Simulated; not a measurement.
# PdHgCl6Rb2, a composed functional: a self-consistent calculation at fixed positions

Program: an electronic-structure code (development build), plane waves with its own PAW datasets. The cell is a known structure type with other elements put in, at an estimated volume. It was generated, and needn't be a real material.

## Input

Lengths are in Å, energies in eV and positions fractional. Keys for the starting density, mixing and convergence are left out.

```yaml
crystal:
  lattice:
    - [0.0, 7.459193, 0.0]
    - [7.459193, 0.0, 0.0]
    - [3.729596, 3.729596, -5.456893]
  atoms:
    - { symbol: Pd, position: [0.0, 0.0, 0.0] }
    - { symbol: Hg, position: [0.5, 0.5, 0.0] }
    - { symbol: Cl, position: [0.288, 0.288, 0.424] }
    - { symbol: Cl, position: [0.712, 0.712, 0.576] }
    - { symbol: Rb, position: [0.75, 0.25, 0.5] }
    - { symbol: Rb, position: [0.25, 0.75, 0.5] }
    - { symbol: Cl, position: [0.218, 0.218, 0.0] }
    - { symbol: Cl, position: [0.218, 0.782, 0.0] }
    - { symbol: Cl, position: [0.782, 0.782, 0.0] }
    - { symbol: Cl, position: [0.782, 0.218, 0.0] }
kpoints:
  mp_grid: { grid: [2, 2, 2], shift: [0, 0, 0] }
magnetization:
  spin_polarized: false
scf:
  occupations: { method: fermi_dirac, width: 0.1213 }
hamiltonian:
  pseudopotentials: { kind: paw }
  xc: { exchange: pbe, correlation: pbe, exx: { coeff: 0.241 } }
basis:
  ecutwfc: 420
```

## Result

The hybrid ran on the mesh above. Its free energy and density were then corrected to a 3×3×4 mesh, by adding the change that a PBE run showed between the two meshes.

- Free energy: -33821.7227 eV per cell, -3382.1723 eV per atom (its zero depends on the PAW datasets)
- Valence electrons: 98
- k-points at the start of the run: 4
- Spin: not polarised

Electrons near each atom are the smooth valence density's integral over a sphere (radii in Å: Pd 1.40, Hg 1.40, Cl 1.28, Rb 1.40). The spheres may overlap, only waves up to 11 Å⁻¹ are summed, and the values aren't ionic charges.

| Atom | Electrons |
|---|---|
| Pd 1 | 17.41 |
| Hg 2 | 18.58 |
| Cl 3 | 6.25 |
| Cl 4 | 6.25 |
| Rb 5 | 7.42 |
| Rb 6 | 7.42 |
| Cl 7 | 6.27 |
| Cl 8 | 6.27 |
| Cl 9 | 6.27 |
| Cl 10 | 6.27 |

Long-wave Fourier components of the smooth valence density, as its integral over the cell times exp(-iG·r), in electrons:

| h k l | d, Å | Re | Im |
|---|---|---|---|
| 0 1 0 | 6.158 | 0.46 | 0.00 |
| 0 1 1 | 6.158 | 0.46 | 0.00 |
| 1 0 0 | 6.158 | 0.46 | 0.00 |
| 1 0 1 | 6.158 | 0.46 | 0.00 |
| 0 0 1 | 5.457 | 31.9 | 0.00 |
| 1 1 1 | 5.274 | 31.0 | 0.00 |
| 1 -1 0 | 5.274 | 31.0 | 0.00 |
| 1 1 0 | 3.792 | 31.1 | 0.00 |
| 1 1 2 | 3.792 | 31.1 | 0.00 |
| 1 -1 1 | 3.792 | 31.1 | 0.00 |
| 1 -1 -1 | 3.792 | 31.1 | 0.00 |
| 0 2 1 | 3.730 | 30.5 | 0.00 |
| 2 0 1 | 3.730 | 30.5 | 0.00 |
| 0 1 2 | 3.270 | 7.36 | 0.00 |

This state isn't known to be the ground state.
